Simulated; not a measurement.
# Pd2Ge2Pr, PBE: a self-consistent calculation at fixed positions

Program: an electronic-structure code (development build), plane waves with its own PAW datasets. The cell is a known structure type with other elements put in, at an estimated volume. It was generated, and needn't be a real material.

## Input

Lengths are in Å, energies in eV and positions fractional. Keys for the starting density, mixing and convergence are left out.

```yaml
crystal:
  lattice:
    - [0.0, 4.32573876, 0.0]
    - [4.32573876, 0.0, 0.0]
    - [2.16286887, 2.16286887, -5.06326657]
  atoms:
    - { symbol: Pd, position: [0.75, 0.25, 0.5], spin: 1, spin_axis: [0.0, 1.0, 0.0] }
    - { symbol: Pd, position: [0.25, 0.75, 0.5], spin: 1, spin_axis: [0.0, 1.0, 0.0] }
    - { symbol: Ge, position: [0.375, 0.375, 0.25] }
    - { symbol: Ge, position: [0.625, 0.625, 0.75] }
    - { symbol: Pr, position: [0.0, 0.0, 0.0], spin: 2, spin_axis: [0.0, 1.0, 0.0] }
kpoints:
  mp_grid: { grid: [5, 5, 4], shift: [0.5, 0.5, 0.5] }
magnetization:
  noncollinear: true
  spin_orbit: false
scf:
  occupations: { method: fermi_dirac }
hamiltonian:
  pseudopotentials: { kind: paw }
  xc: pbe
basis:
  ecutwfc: 420
```

## Result

- Free energy: -29474.2671 eV per cell, -5894.8534 eV per atom (its zero depends on the PAW datasets)
- Energy extrapolated to zero smearing: -29474.1442 eV per cell
- Valence electrons: 77
- k-points at the start of the run: 30
- Spin: spinor wavefunctions
- Total spin moment of the cell: about (0.0, 2.3, 0.0) μB

Electrons near each atom are the smooth valence density's integral over a sphere (radii in Å: Pd 1.40, Ge 1.40, Pr 1.40). The spheres may overlap, only waves up to 11 Å⁻¹ are summed, and the values aren't ionic charges. The spin moments are the program's own, under a smooth weight round each atom that overlaps its neighbours', so an atom can show some of a neighbour's spin and they needn't add up to the total.

| Atom | Electrons | Spin moment (x, y, z), μB |
|---|---|---|
| Pd 1 | 17.49 | 0.00, 0.01, 0.00 |
| Pd 2 | 17.49 | 0.00, 0.01, 0.00 |
| Ge 3 | 13.20 | 0.00, 0.00, 0.00 |
| Ge 4 | 13.20 | 0.00, 0.00, 0.00 |
| Pr 5 | 10.39 | 0.00, 1.96, 0.00 |

Long-wave Fourier components of the smooth valence density, as its integral over the cell times exp(-iG·r), in electrons:

| h k l | d, Å | Re | Im |
|---|---|---|---|
| 0 0 1 | 5.063 | -21.3 | 0.00 |
| 0 1 0 | 3.978 | -7.95 | 0.00 |
| 1 0 0 | 3.978 | -7.95 | 0.00 |
| 0 1 1 | 3.978 | -7.95 | 0.00 |
| 1 0 1 | 3.978 | -7.95 | 0.00 |
| 1 1 1 | 3.059 | 1.57 | 0.00 |
| 1 -1 0 | 3.059 | 1.57 | 0.00 |
| 0 1 2 | 2.661 | 17.3 | 0.00 |
| 0 1 -1 | 2.661 | 17.3 | 0.00 |
| 1 0 2 | 2.661 | 17.3 | 0.00 |
| 1 0 -1 | 2.661 | 17.3 | 0.00 |
| 1 1 0 | 2.618 | 25.1 | 0.00 |
| 1 1 2 | 2.618 | 25.2 | 0.00 |
| 1 -1 1 | 2.618 | 25.1 | 0.00 |

A later search on this cell and these settings reached a state 1.6 meV per atom lower, so the state above isn't the ground state. An open f shell has many self-consistent states, and a run often ends in a higher one.
